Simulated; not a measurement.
# Sr4Si4N8, r2SCAN: a self-consistent calculation at fixed positions

Program: an electronic-structure code (development build), plane waves with its own PAW datasets. The cell is a known structure type with other elements put in, at an estimated volume, with no exact symmetry. It was generated, and needn't be a real material.

## Input

Lengths are in Å, energies in eV and positions fractional. Keys for the starting density, mixing and convergence are left out.

```yaml
crystal:
  lattice:
    - [5.93580483, -0.02594293, 0.01109565]
    - [-0.03162024, 7.23696999, -0.01176073]
    - [-2.16779203, 0.00137449, 5.004172]
  atoms:
    - { symbol: Sr, position: [0.353907, 0.560278, 0.165252] }
    - { symbol: Sr, position: [0.62802, 0.107019, 0.299205] }
    - { symbol: Sr, position: [0.638311, 0.402205, 0.810577] }
    - { symbol: Sr, position: [0.316283, 0.93621, 0.648922] }
    - { symbol: Si, position: [0.097793, 0.120402, 0.015294] }
    - { symbol: Si, position: [0.932002, 0.64352, 0.479465] }
    - { symbol: Si, position: [0.922584, 0.838918, 0.951342] }
    - { symbol: Si, position: [0.098361, 0.359058, 0.548321] }
    - { symbol: "N", position: [0.24978, 0.602174, 0.573652] }
    - { symbol: "N", position: [0.751989, 0.074538, 0.923307] }
    - { symbol: "N", position: [0.790935, 0.403634, 0.381888] }
    - { symbol: "N", position: [0.212897, 0.902982, 0.108816] }
    - { symbol: "N", position: [0.231191, 0.232647, 0.364661] }
    - { symbol: "N", position: [0.826372, 0.733709, 0.120921] }
    - { symbol: "N", position: [0.793295, 0.791387, 0.617198] }
    - { symbol: "N", position: [0.260454, 0.262983, 0.894721] }
kpoints:
  mp_grid: { grid: [4, 3, 4], shift: [0.5, 0.5, 0.5] }
magnetization:
  spin_polarized: false
scf:
  occupations: { method: fermi_dirac }
  lower_state_search: "off"
hamiltonian:
  pseudopotentials: { kind: paw }
  xc: r2scan
basis:
  ecutwfc: 500
```

## Result

- Free energy: -19871.4858 eV per cell, -1241.9679 eV per atom (its zero depends on the PAW datasets)
- Energy extrapolated to zero smearing: -19871.4858 eV per cell
- Valence electrons: 96
- k-points at the start of the run: 24
- Spin: not polarised

Electrons near each atom are the smooth valence density's integral over a sphere (radii in Å: Sr 1.40, Si 1.40, N 1.02). The spheres may overlap, only waves up to 11 Å⁻¹ are summed, and the values aren't ionic charges.

| Atom | Electrons |
|---|---|
| Sr 1 | 8.11 |
| Sr 2 | 8.22 |
| Sr 3 | 8.13 |
| Sr 4 | 8.15 |
| Si 5 | 5.32 |
| Si 6 | 5.22 |
| Si 7 | 6.83 |
| Si 8 | 5.22 |
| N 9 | 5.05 |
| N 10 | 4.96 |
| N 11 | 5.12 |
| N 12 | 5.28 |
| N 13 | 5.06 |
| N 14 | 5.27 |
| N 15 | 5.16 |
| N 16 | 5.13 |

Long-wave Fourier components of the smooth valence density, as the integral over the cell of the density times exp(-iG·r), in electrons:

| h k l | d, Å | Re | Im |
|---|---|---|---|
| 0 1 0 | 7.237 | 1.05 | -2.54 |
| 1 0 0 | 5.451 | -2.99 | -3.01 |
| 0 0 1 | 5.008 | 0.59 | -2.31 |
| 1 0 -1 | 4.739 | -0.23 | 2.27 |
| 1 -1 0 | 4.374 | 1.50 | -6.44 |
| 1 1 0 | 4.335 | 0.98 | 6.06 |
| 0 1 -1 | 4.124 | 5.96 | -2.08 |
| 0 1 1 | 4.112 | 3.75 | 0.09 |
| 1 -1 -1 | 3.974 | 5.83 | -2.44 |
| 1 1 -1 | 3.955 | 3.65 | 2.98 |
| 0 2 0 | 3.618 | 0.74 | 1.23 |
| 1 0 1 | 3.123 | -0.77 | 0.85 |
| 1 -2 0 | 3.028 | -6.63 | -4.59 |
| 1 2 0 | 3.002 | -9.10 | 0.49 |

This state isn't known to be the ground state.
